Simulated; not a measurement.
# SnMg2, a composed functional: a self-consistent calculation at fixed positions

Program: an electronic-structure code (development build), plane waves with its own PAW datasets. The cell is a slab in vacuum. It was generated, and needn't be a real material.

## Input

Lengths are in Å, energies in eV and positions fractional. Keys for the starting density, mixing and convergence are left out.

```yaml
crystal:
  lattice:
    - [4.930744, 0.0, 0.0]
    - [2.614608, 4.184672, 0.0]
    - [0.0, 0.0, 19.02303499]
  atoms:
    - { symbol: Sn, position: [0.125326, 0.203475, 0.49893106] }
    - { symbol: Mg, position: [0.482564, 0.5034, 0.5531733] }
    - { symbol: Mg, position: [0.805963, 0.862024, 0.4468267] }
kpoints:
  mp_grid: { grid: [4, 4, 1], shift: [0.5, 0.5, 0.0] }
magnetization:
  spin_polarized: false
scf:
  occupations: { method: fermi_dirac }
  lower_state_search: "off"
hamiltonian:
  pseudopotentials: { kind: paw }
  xc: { exchange: r2scan, correlation: pbesol }
efield:
  axis: 3
  dipole_correction: true
basis:
  ecutwfc: 500
```

## Result

- Free energy: -9903.5956 eV per cell, -3301.1985 eV per atom (its zero depends on the PAW datasets)
- Energy extrapolated to zero smearing: -9903.5936 eV per cell
- Valence electrons: 34
- k-points at the start of the run: 8
- Spin: not polarised

Electrons near each atom are the smooth valence density's integral over a sphere (radii in Å: Sn 1.40, Mg 1.40). The spheres may overlap, only waves up to 11 Å⁻¹ are summed, and the values aren't ionic charges.

| Atom | Electrons |
|---|---|
| Sn 1 | 12.29 |
| Mg 2 | 8.68 |
| Mg 3 | 8.68 |

Long-wave Fourier components of the smooth valence density, as its integral over the cell times exp(-iG·r), in electrons:

| h k l | d, Å | Re | Im |
|---|---|---|---|
| 0 0 1 | 19.023 | -32.4 | -0.09 |
| 0 0 2 | 9.511 | 28.2 | 0.18 |
| 0 0 3 | 6.341 | -22.0 | -0.25 |
| 0 0 4 | 4.756 | 15.1 | 0.30 |
| 1 1 0 | 4.314 | -1.07 | -1.76 |
| 1 1 1 | 4.207 | 3.15 | 5.88 |
| 1 1 -1 | 4.207 | -0.70 | -1.75 |
| 0 1 0 | 4.185 | 0.22 | -3.86 |
| 1 0 0 | 4.182 | 2.29 | -0.87 |
| 0 1 1 | 4.087 | 1.47 | -0.09 |
| 0 1 -1 | 4.087 | -2.15 | 8.23 |
| 1 0 1 | 4.084 | 0.11 | -2.28 |
| 1 0 -1 | 4.084 | -5.06 | 4.56 |
| 1 1 2 | 3.929 | -5.26 | -10.0 |

This state isn't known to be the ground state.
